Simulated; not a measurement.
# DyI4, r2SCAN: a self-consistent calculation at fixed positions

Program: an electronic-structure code (development build), plane waves with its own PAW datasets. The system is an isolated atom, molecule or cluster in a periodic box.

## Input

Lengths are in Å, energies in eV and positions fractional. Keys for the starting density, mixing and convergence are left out.

```yaml
crystal:
  lattice:
    - [13.900457, 0.0, 0.0]
    - [0.0, 13.900457, 0.0]
    - [0.0, 0.0, 13.900457]
  atoms:
    - { symbol: Dy, position: [0.5, 0.5, 0.5], spin: 5 }
    - { symbol: I, position: [0.630307872, 0.630307872, 0.630307872] }
    - { symbol: I, position: [0.630307872, 0.369692128, 0.369692128] }
    - { symbol: I, position: [0.369692128, 0.630307872, 0.369692128] }
    - { symbol: I, position: [0.369692128, 0.369692128, 0.630307872] }
kpoints:
  mp_grid: { grid: [1, 1, 1], shift: [0.0, 0.0, 0.0] }
magnetization:
  spin_polarized: true
scf:
  occupations: { method: gaussian, width: 0.1256 }
hamiltonian:
  pseudopotentials: { kind: paw }
  xc: r2scan
basis:
  ecutwfc: 500
```

## Result

- Free energy: -40733.6346 eV per cell, -8146.7269 eV per atom (its zero depends on the PAW datasets)
- Energy extrapolated to zero smearing: -40733.5951 eV per cell
- Valence electrons: 88
- k-points at the start of the run: 1 (the crystal's symmetry wasn't imposed)
- Spin: collinear
- Total spin moment of the cell: about 6.0 μB

Electrons near each atom are the smooth valence density's integral over a sphere (radii in Å: Dy 1.40, I 1.40). The spheres may overlap, only waves up to 11 Å⁻¹ are summed, and the values aren't ionic charges. The spin moments are the program's own, from other spheres that don't overlap.

| Atom | Electrons | Spin moment, μB |
|---|---|---|
| Dy 1 | 17.48 | 4.81 |
| I 2 | 15.02 | 0.20 |
| I 3 | 15.02 | 0.20 |
| I 4 | 15.02 | 0.20 |
| I 5 | 15.02 | 0.20 |

Long-wave Fourier components of the smooth valence density, as its integral over the cell times exp(-iG·r), in electrons:

| h k l | d, Å | Re | Im |
|---|---|---|---|
| 0 0 1 | 13.900 | -64.4 | 0.00 |
| 0 1 0 | 13.900 | -64.4 | 0.00 |
| 1 0 0 | 13.900 | -64.4 | 0.00 |
| 0 1 1 | 9.829 | 48.6 | 0.00 |
| 0 1 -1 | 9.829 | 48.6 | 0.00 |
| 1 0 1 | 9.829 | 48.6 | 0.00 |
| 1 0 -1 | 9.829 | 48.6 | 0.00 |
| 1 1 0 | 9.829 | 48.6 | 0.00 |
| 1 -1 0 | 9.829 | 48.6 | 0.00 |
| 1 1 1 | 8.025 | -38.0 | -24.4 |
| 1 1 -1 | 8.025 | -38.0 | 24.4 |
| 1 -1 1 | 8.025 | -38.0 | 24.4 |
| 1 -1 -1 | 8.025 | -38.0 | -24.4 |
| 0 0 2 | 6.950 | 13.6 | 0.00 |

This state isn't known to be the ground state.
